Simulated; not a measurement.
# Zn4As2O10, a composed functional: a self-consistent calculation at fixed positions

Program: an electronic-structure code (development build), plane waves with its own PAW datasets. The cell is strained, with displaced atoms. It was generated, and needn't be a real material.

## Input

Lengths are in Å, energies in eV and positions fractional. Keys for the starting density, mixing and convergence are left out.

```yaml
crystal:
  lattice:
    - [5.653754, -0.012886, 0.057497]
    - [1.471691, 6.432911, 0.04002]
    - [-0.162802, -1.376487, 5.353306]
  atoms:
    - { symbol: Zn, position: [0.752477, 0.493062, 0.384866] }
    - { symbol: Zn, position: [0.243616, 0.503862, 0.612126] }
    - { symbol: Zn, position: [0.26677, 0.183195, 0.017678] }
    - { symbol: Zn, position: [0.740859, 0.814754, 0.984258] }
    - { symbol: As, position: [0.757755, 0.268453, 0.835125] }
    - { symbol: As, position: [0.246369, 0.726655, 0.155761] }
    - { symbol: O, position: [0.028167, 0.140026, 0.774446] }
    - { symbol: O, position: [0.969472, 0.858942, 0.228547] }
    - { symbol: O, position: [0.614971, 0.126742, 0.93369] }
    - { symbol: O, position: [0.382704, 0.877529, 0.057802] }
    - { symbol: O, position: [0.621507, 0.33478, 0.592288] }
    - { symbol: O, position: [0.396498, 0.665553, 0.429477] }
    - { symbol: O, position: [0.249631, 0.49666, 0.940596] }
    - { symbol: O, position: [0.746911, 0.498449, 0.048447] }
    - { symbol: O, position: [0.108904, 0.298504, 0.360364] }
    - { symbol: O, position: [0.896417, 0.6946, 0.652534] }
kpoints:
  mp_grid: { grid: [3, 3, 4], shift: [0.0, 0.5, 0.0] }
magnetization:
  spin_polarized: false
scf:
  occupations: { method: methfessel_paxton, width: 0.0238 }
  lower_state_search: "off"
hamiltonian:
  pseudopotentials: { kind: paw }
  xc: { exchange: r2scan, correlation: pbe }
basis:
  ecutwfc: 500
```

## Result

- Free energy: -28707.5038 eV per cell, -1794.2190 eV per atom (its zero depends on the PAW datasets)
- Energy extrapolated to zero smearing: -28707.5037 eV per cell
- Valence electrons: 138
- k-points at the start of the run: 19
- Spin: not polarised

Electrons near each atom are the smooth valence density's integral over a sphere (radii in Å: Zn 1.40, As 1.40, O 0.95). The spheres may overlap, only waves up to 11 Å⁻¹ are summed, and the values aren't ionic charges.

| Atom | Electrons |
|---|---|
| Zn 1 | 11.81 |
| Zn 2 | 11.96 |
| Zn 3 | 11.74 |
| Zn 4 | 11.78 |
| As 5 | 18.17 |
| As 6 | 17.21 |
| O 7 | 5.97 |
| O 8 | 5.90 |
| O 9 | 6.05 |
| O 10 | 6.01 |
| O 11 | 5.91 |
| O 12 | 5.75 |
| O 13 | 5.91 |
| O 14 | 5.92 |
| O 15 | 5.55 |
| O 16 | 5.57 |

Long-wave Fourier components of the smooth valence density, as its integral over the cell times exp(-iG·r), in electrons:

| h k l | d, Å | Re | Im |
|---|---|---|---|
| 0 1 0 | 6.240 | -21.6 | -0.56 |
| 1 0 0 | 5.511 | 2.78 | 0.41 |
| 0 0 1 | 5.360 | 24.2 | 1.70 |
| 1 1 0 | 4.681 | 10.9 | -0.19 |
| 0 1 -1 | 4.671 | 0.53 | 0.99 |
| 1 0 1 | 3.915 | -19.5 | 0.02 |
| 1 1 -1 | 3.827 | 5.08 | 0.15 |
| 1 0 -1 | 3.774 | 8.78 | -0.54 |
| 1 -1 0 | 3.738 | -7.28 | -0.13 |
| 0 1 1 | 3.648 | 46.9 | 0.11 |
| 1 -1 1 | 3.348 | -11.1 | -2.30 |
| 1 1 1 | 3.286 | -21.7 | 1.37 |
| 0 2 0 | 3.120 | -18.1 | -0.44 |
| 0 2 -1 | 3.040 | -25.5 | 0.16 |

This state isn't known to be the ground state.
